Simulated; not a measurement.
# PbFeO3, r2SCAN0: a self-consistent calculation at fixed positions

Program: an electronic-structure code (development build), plane waves with its own PAW datasets. The cell is a known structure type with other elements put in, at an estimated volume. It was generated, and needn't be a real material.

## Input

Lengths are in Å, energies in eV and positions fractional. Keys for the starting density, mixing and convergence are left out.

```yaml
crystal:
  lattice:
    - [3.84243069, 0.0, 0.0]
    - [0.0, 3.84243069, 0.0]
    - [0.0, 0.0, 3.90643411]
  atoms:
    - { symbol: Pb, position: [0.0, 0.0, 0.0], spin: 0.0 }
    - { symbol: Fe, position: [0.5, 0.5, 0.523], spin: 4.0 }
    - { symbol: O, position: [0.5, 0.5, 0.061], spin: 0.0 }
    - { symbol: O, position: [0.5, 0.0, 0.563], spin: 0.0 }
    - { symbol: O, position: [0.0, 0.5, 0.563], spin: 0.0 }
kpoints:
  mp_grid: { grid: [3, 3, 3], shift: [0, 0, 0] }
magnetization:
  spin_polarized: true
scf:
  occupations: { method: fermi_dirac }
hamiltonian:
  pseudopotentials: { kind: paw }
  xc: r2scan0
basis:
  ecutwfc: 500
```

## Result

The hybrid ran on the mesh above. Its free energy and density were then corrected to a 5×5×5 mesh, by adding the change that an r2SCAN run showed between the two meshes.

- Free energy: -18104.8989 eV per cell, -3620.9798 eV per atom (its zero depends on the PAW datasets)
- Valence electrons: 48
- k-points at the start of the run: 6
- Spin: collinear
- Total spin moment of the cell: about 4.1 μB

Electrons near each atom are the smooth valence density's integral over a sphere (radii in Å: Pb 1.40, Fe 1.40, O 0.95). The spheres may overlap, only waves up to 11 Å⁻¹ are summed, and the values aren't ionic charges. The spin moments are the program's own, from other spheres that don't overlap.

| Atom | Electrons | Spin moment, μB |
|---|---|---|
| Pb 1 | 11.80 | 0.01 |
| Fe 2 | 16.47 | 3.54 |
| O 3 | 5.73 | 0.04 |
| O 4 | 5.74 | 0.01 |
| O 5 | 5.74 | 0.01 |

Long-wave Fourier components of the smooth valence density, as the integral over the cell of the density times exp(-iG·r), in electrons:

| h k l | d, Å | Re | Im |
|---|---|---|---|
| 0 0 1 | 3.906 | -7.80 | 3.76 |
| 0 1 0 | 3.842 | -8.32 | 0.00 |
| 1 0 0 | 3.842 | -8.32 | 0.00 |
| 0 1 1 | 2.739 | 13.2 | 0.07 |
| 0 1 -1 | 2.739 | 13.2 | -0.07 |
| 1 0 1 | 2.739 | 13.2 | 0.07 |
| 1 0 -1 | 2.739 | 13.2 | -0.07 |
| 1 1 0 | 2.717 | 12.9 | 0.00 |
| 1 -1 0 | 2.717 | 12.9 | 0.00 |
| 1 1 1 | 2.231 | 5.85 | -2.74 |
| 1 1 -1 | 2.231 | 5.85 | 2.74 |
| 1 -1 1 | 2.231 | 5.85 | -2.74 |
| 1 -1 -1 | 2.231 | 5.85 | 2.74 |
| 0 0 2 | 1.953 | 18.1 | -8.54 |

This state isn't known to be the ground state. The atoms' spin moments are those before the correction to the finer mesh. A hybrid can settle in a wrong state on a partly filled d or f shell, so these values are doubtful.
